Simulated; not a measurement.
# K4Sc4S8Se, a composed functional: a self-consistent calculation at fixed positions

Program: an electronic-structure code (development build), plane waves with its own PAW datasets. The cell is a crystal's, with a point defect. It was generated, and needn't be a real material.

## Input

Lengths are in Å, energies in eV and positions fractional. Keys for the starting density, mixing and convergence are left out.

```yaml
crystal:
  lattice:
    - [5.829451, 3.367696, 0.001425]
    - [-3.883369, 6.730314, 0.007847]
    - [-0.003106, -2.236621, 7.374053]
  atoms:
    - { symbol: K, position: [0.008597, 0.005504, 0.004033] }
    - { symbol: K, position: [0.017849, 0.525789, 0.009987] }
    - { symbol: K, position: [0.51721, 0.252274, 0.01213] }
    - { symbol: K, position: [0.471014, 0.72711, 0.976223] }
    - { symbol: Sc, position: [0.254048, 0.386483, 0.506229] }
    - { symbol: Sc, position: [0.245465, 0.888976, 0.53367] }
    - { symbol: Sc, position: [0.724829, 0.115752, 0.500882] }
    - { symbol: Sc, position: [0.750145, 0.63539, 0.504391] }
    - { symbol: S, position: [0.118825, 0.141854, 0.681348] }
    - { symbol: S, position: [0.11769, 0.684077, 0.703642] }
    - { symbol: S, position: [0.592993, 0.415209, 0.666206] }
    - { symbol: S, position: [0.622013, 0.928194, 0.676393] }
    - { symbol: S, position: [0.395074, 0.070306, 0.311397] }
    - { symbol: S, position: [0.372528, 0.567921, 0.310735] }
    - { symbol: S, position: [0.894003, 0.324346, 0.299617] }
    - { symbol: S, position: [0.887244, 0.804513, 0.293576] }
    - { symbol: Se, position: [0.435789, 0.65478, 0.634715] }
kpoints:
  mp_grid: { grid: [3, 3, 3], shift: [0.5, 0.5, 0.0] }
magnetization:
  spin_polarized: false
scf:
  occupations: { method: fermi_dirac }
  lower_state_search: "off"
hamiltonian:
  pseudopotentials: { kind: paw }
  xc: { exchange: rpbe, correlation: lyp }
basis:
  ecutwfc: 420
```

## Result

- Free energy: -27483.0863 eV per cell, -1616.6521 eV per atom (its zero depends on the PAW datasets)
- Energy extrapolated to zero smearing: -27482.9537 eV per cell
- Valence electrons: 144
- k-points at the start of the run: 14
- Spin: not polarised

Electrons near each atom are the smooth valence density's integral over a sphere (radii in Å: K 1.40, Sc 1.40, S 1.32, Se 1.40). The spheres may overlap, only waves up to 11 Å⁻¹ are summed, and the values aren't ionic charges.

| Atom | Electrons |
|---|---|
| K 1 | 7.87 |
| K 2 | 7.88 |
| K 3 | 7.85 |
| K 4 | 8.01 |
| Sc 5 | 9.85 |
| Sc 6 | 9.88 |
| Sc 7 | 9.58 |
| Sc 8 | 9.67 |
| S 9 | 5.49 |
| S 10 | 5.60 |
| S 11 | 5.65 |
| S 12 | 5.61 |
| S 13 | 5.41 |
| S 14 | 5.48 |
| S 15 | 5.36 |
| S 16 | 5.37 |
| Se 17 | 16.04 |

Long-wave Fourier components of the smooth valence density, as its integral over the cell times exp(-iG·r), in electrons:

| h k l | d, Å | Re | Im |
|---|---|---|---|
| 0 1 0 | 7.518 | -7.69 | 14.4 |
| 0 0 1 | 7.376 | -33.1 | 12.7 |
| 1 0 0 | 6.656 | -14.7 | -8.56 |
| 0 1 -1 | 6.091 | 15.2 | -3.84 |
| 1 0 -1 | 5.357 | 4.62 | 13.2 |
| 1 -1 0 | 5.079 | 2.11 | 11.2 |
| 1 1 0 | 4.894 | 13.5 | -2.62 |
| 1 1 -1 | 4.719 | -10.5 | -7.25 |
| 0 1 1 | 4.704 | -8.13 | -9.35 |
| 1 0 1 | 4.610 | 17.7 | -8.69 |
| 1 -1 1 | 4.298 | -12.6 | -5.68 |
| 1 -1 -1 | 4.077 | 5.69 | -10.4 |
| 0 2 0 | 3.759 | -1.82 | -16.0 |
| 0 2 -1 | 3.755 | -8.15 | 6.94 |

This state isn't known to be the ground state.
